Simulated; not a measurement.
# Cl7Cu2Rb4, a composed functional: a self-consistent calculation at fixed positions

Program: an electronic-structure code (development build), plane waves with its own PAW datasets. The cell is a crystal's, with a point defect. It was generated, and needn't be a real material.

## Input

Lengths are in Å, energies in eV and positions fractional. Keys for the starting density, mixing and convergence are left out.

```yaml
crystal:
  lattice:
    - [0.0008, 7.218108, 0.03548]
    - [7.789819, -3.608191, 0.079899]
    - [-0.090348, -0.035431, -6.975416]
  atoms:
    - { symbol: Cl, position: [0.328269, 0.682344, 0.502313] }
    - { symbol: Cl, position: [0.850139, 0.697028, 0.001069] }
    - { symbol: Cl, position: [0.633686, 0.290302, 0.496031] }
    - { symbol: Cl, position: [0.243378, 0.008479, 0.75985] }
    - { symbol: Cl, position: [0.282388, 0.012985, 0.258009] }
    - { symbol: Cl, position: [0.74486, 0.990522, 0.23646] }
    - { symbol: Cl, position: [0.736927, 0.017991, 0.752307] }
    - { symbol: Cu, position: [0.995865, 0.000765, 0.996837] }
    - { symbol: Cu, position: [0.511702, 0.993252, 0.500103] }
    - { symbol: Rb, position: [0.352871, 0.7147, 0.007778] }
    - { symbol: Rb, position: [0.136837, 0.280508, 0.503043] }
    - { symbol: Rb, position: [0.648731, 0.294398, 0.994492] }
    - { symbol: Rb, position: [0.857024, 0.726378, 0.488818] }
kpoints:
  mp_grid: { grid: [3, 3, 3], shift: [0.5, 0.5, 0.5] }
magnetization:
  spin_polarized: false
scf:
  occupations: { method: fermi_dirac, width: 0.1496 }
  lower_state_search: "off"
hamiltonian:
  pseudopotentials: { kind: paw }
  xc: { exchange: { pbe: 0.85, slater: 0.15 }, correlation: pbe }
total_charge: 1
basis:
  ecutwfc: 420
```

## Result

- Free energy: -33726.7004 eV per cell, -2594.3616 eV per atom (its zero depends on the PAW datasets)
- Energy extrapolated to zero smearing: -33726.5117 eV per cell
- Valence electrons: 122
- k-points at the start of the run: 14
- Spin: not polarised

Electrons near each atom are the smooth valence density's integral over a sphere (radii in Å: Cl 1.28, Cu 1.40, Rb 1.40). The spheres may overlap, only waves up to 11 Å⁻¹ are summed, and the values aren't ionic charges.

| Atom | Electrons |
|---|---|
| Cl 1 | 6.17 |
| Cl 2 | 6.18 |
| Cl 3 | 6.17 |
| Cl 4 | 6.16 |
| Cl 5 | 6.16 |
| Cl 6 | 6.19 |
| Cl 7 | 6.20 |
| Cu 8 | 18.14 |
| Cu 9 | 18.35 |
| Rb 10 | 7.43 |
| Rb 11 | 7.44 |
| Rb 12 | 7.45 |
| Rb 13 | 7.44 |

Long-wave Fourier components of the smooth valence density, as its integral over the cell times exp(-iG·r), in electrons:

| h k l | d, Å | Re | Im |
|---|---|---|---|
| 0 1 0 | 7.788 | 48.8 | 5.49 |
| 0 0 1 | 6.973 | -5.65 | -0.20 |
| 1 0 0 | 6.549 | -4.47 | 6.34 |
| 1 -1 0 | 6.549 | -4.39 | -2.76 |
| 0 1 -1 | 5.262 | -0.16 | 4.66 |
| 0 1 1 | 5.131 | 3.36 | 5.43 |
| 1 0 -1 | 4.822 | 26.8 | 3.56 |
| 1 -1 1 | 4.778 | 26.5 | -5.71 |
| 1 -1 -1 | 4.770 | 26.7 | -6.00 |
| 1 0 1 | 4.727 | 27.4 | 6.04 |
| 1 1 0 | 4.215 | 3.72 | 4.14 |
| 1 -2 0 | 4.215 | 5.20 | 0.98 |
| 0 2 0 | 3.894 | 19.1 | -3.97 |
| 1 1 -1 | 3.650 | 36.6 | -2.76 |

This state isn't known to be the ground state.
